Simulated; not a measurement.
# O6Zn2B2Na4, PBE: a self-consistent calculation at fixed positions

Program: an electronic-structure code (development build), plane waves with its own PAW datasets. The cell is a crystal's, with a point defect. It was generated, and needn't be a real material.

## Input

Lengths are in Å, energies in eV and positions fractional. Keys for the starting density, mixing and convergence are left out.

```yaml
crystal:
  lattice:
    - [5.500512, -0.075984, -0.108158]
    - [-0.070371, 5.224453, 0.063635]
    - [-0.097859, 0.062167, 5.331168]
  atoms:
    - { symbol: O, position: [0.254315, 0.956962, 0.659887] }
    - { symbol: O, position: [0.254151, 0.536167, 0.654456] }
    - { symbol: O, position: [0.737428, 0.053482, 0.345238] }
    - { symbol: O, position: [0.754851, 0.458175, 0.342637] }
    - { symbol: Zn, position: [0.760212, 0.751358, 0.877793] }
    - { symbol: Zn, position: [0.252198, 0.243782, 0.102817] }
    - { symbol: B, position: [0.25437, 0.750499, 0.027557] }
    - { symbol: O, position: [0.748769, 0.239051, 0.973594] }
    - { symbol: Na, position: [0.481147, 0.74947, 0.374579] }
    - { symbol: Na, position: [0.016392, 0.738873, 0.35809] }
    - { symbol: Na, position: [0.989458, 0.24689, 0.640247] }
    - { symbol: Na, position: [0.519959, 0.247067, 0.642158] }
    - { symbol: O, position: [0.257639, 0.759904, 0.790276] }
    - { symbol: B, position: [0.758163, 0.261405, 0.218042] }
kpoints:
  mp_grid: { grid: [4, 4, 4], shift: [0.5, 0.5, 0.5] }
magnetization:
  spin_polarized: true
scf:
  occupations: { method: fermi_dirac }
hamiltonian:
  pseudopotentials: { kind: paw }
  xc: pbe
total_charge: 1
basis:
  ecutwfc: 420
```

## Result

- Free energy: -16297.6991 eV per cell, -1164.1214 eV per atom (its zero depends on the PAW datasets)
- Energy extrapolated to zero smearing: -16297.6434 eV per cell
- Valence electrons: 101
- k-points at the start of the run: 32
- Spin: collinear, with every site's spin moment under 0.01 μB

Electrons near each atom are the smooth valence density's integral over a sphere (radii in Å: O 0.95, Zn 1.40, B 1.15, Na 1.40). The spheres may overlap, only waves up to 11 Å⁻¹ are summed, and the values aren't ionic charges.

| Atom | Electrons |
|---|---|
| O 1 | 6.16 |
| O 2 | 5.80 |
| O 3 | 5.96 |
| O 4 | 6.01 |
| Zn 5 | 10.79 |
| Zn 6 | 10.85 |
| B 7 | 3.87 |
| O 8 | 5.83 |
| Na 9 | 8.84 |
| Na 10 | 8.85 |
| Na 11 | 8.80 |
| Na 12 | 8.82 |
| O 13 | 6.54 |
| B 14 | 6.90 |

Long-wave Fourier components of the smooth valence density, as its integral over the cell times exp(-iG·r), in electrons:

| h k l | d, Å | Re | Im |
|---|---|---|---|
| 1 0 0 | 5.496 | -0.22 | 0.33 |
| 0 0 1 | 5.327 | -7.55 | 4.55 |
| 0 1 0 | 5.222 | 0.56 | -0.82 |
| 1 0 -1 | 3.899 | -6.35 | 1.84 |
| 1 -1 0 | 3.837 | -4.02 | -0.74 |
| 0 1 1 | 3.773 | 1.81 | -2.26 |
| 1 0 1 | 3.755 | 8.12 | 1.17 |
| 1 1 0 | 3.736 | 1.86 | 0.10 |
| 0 1 -1 | 3.687 | 0.23 | -4.37 |
| 1 -1 -1 | 3.179 | 11.5 | -0.12 |
| 1 1 -1 | 3.072 | -9.88 | -1.79 |
| 1 -1 1 | 3.052 | 10.2 | -2.31 |
| 1 1 1 | 3.046 | -9.60 | 3.44 |
| 2 0 0 | 2.748 | -17.9 | 1.20 |

This state isn't known to be the ground state.
